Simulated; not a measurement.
# Cu3SbSe4, PBE: a self-consistent calculation at fixed positions

Program: an electronic-structure code (development build), plane waves with its own PAW datasets. The cell is strained, with displaced atoms. It was generated, and needn't be a real material.

## Input

Lengths are in Å, energies in eV and positions fractional. Keys for the starting density, mixing and convergence are left out.

```yaml
crystal:
  lattice:
    - [-0.001365, 5.499274, -0.003311]
    - [5.716952, -0.001365, -0.015394]
    - [2.873131, 2.752253, -5.564606]
  atoms:
    - { symbol: Cu, position: [0.506408, 0.492693, 0.958129] }
    - { symbol: Sb, position: [0.020099, 0.006504, 0.013343] }
    - { symbol: Se, position: [0.611091, 0.564049, 0.303365] }
    - { symbol: Se, position: [0.355211, 0.870756, 0.756918] }
    - { symbol: Se, position: [0.099352, 0.116076, 0.24894] }
    - { symbol: Se, position: [0.908192, 0.340978, 0.71801] }
    - { symbol: Cu, position: [0.740462, 0.242943, 0.466828] }
    - { symbol: Cu, position: [0.223427, 0.778466, 0.505195] }
kpoints:
  mp_grid: { grid: [4, 4, 3], shift: [0.0, 0.0, 0.5] }
magnetization:
  spin_polarized: false
scf:
  occupations: { method: fermi_dirac }
  lower_state_search: "off"
hamiltonian:
  pseudopotentials: { kind: paw }
  xc: pbe
basis:
  ecutwfc: 420
```

## Result

- Free energy: -48234.4264 eV per cell, -6029.3033 eV per atom (its zero depends on the PAW datasets)
- Energy extrapolated to zero smearing: -48234.4227 eV per cell
- Valence electrons: 136
- k-points at the start of the run: 26
- Spin: not polarised

Electrons near each atom are the smooth valence density's integral over a sphere (radii in Å: Cu 1.40, Sb 1.40, Se 1.40). The spheres may overlap, only waves up to 11 Å⁻¹ are summed, and the values aren't ionic charges.

| Atom | Electrons |
|---|---|
| Cu 1 | 18.34 |
| Sb 2 | 13.55 |
| Se 3 | 15.30 |
| Se 4 | 15.26 |
| Se 5 | 15.57 |
| Se 6 | 15.16 |
| Cu 7 | 19.15 |
| Cu 8 | 18.58 |

Long-wave Fourier components of the smooth valence density, as its integral over the cell times exp(-iG·r), in electrons:

| h k l | d, Å | Re | Im |
|---|---|---|---|
| 0 0 1 | 5.555 | -12.0 | 0.95 |
| 0 1 1 | 5.095 | -8.86 | -2.05 |
| 0 1 0 | 5.072 | -1.82 | -6.83 |
| 1 0 1 | 4.931 | 1.86 | -8.95 |
| 1 0 0 | 4.926 | 0.15 | -3.08 |
| 1 -1 0 | 3.964 | -4.10 | -6.44 |
| 1 1 1 | 3.962 | -5.61 | -3.15 |
| 1 1 2 | 3.233 | 44.2 | 55.0 |
| 1 -1 -1 | 3.231 | 55.6 | 40.8 |
| 1 -1 1 | 3.222 | 45.5 | -33.8 |
| 1 1 0 | 3.219 | 63.5 | -43.9 |
| 0 1 2 | 3.116 | -3.05 | -7.66 |
| 0 1 -1 | 3.100 | 1.93 | 1.11 |
| 1 0 2 | 3.074 | -15.3 | -16.7 |

This state isn't known to be the ground state.
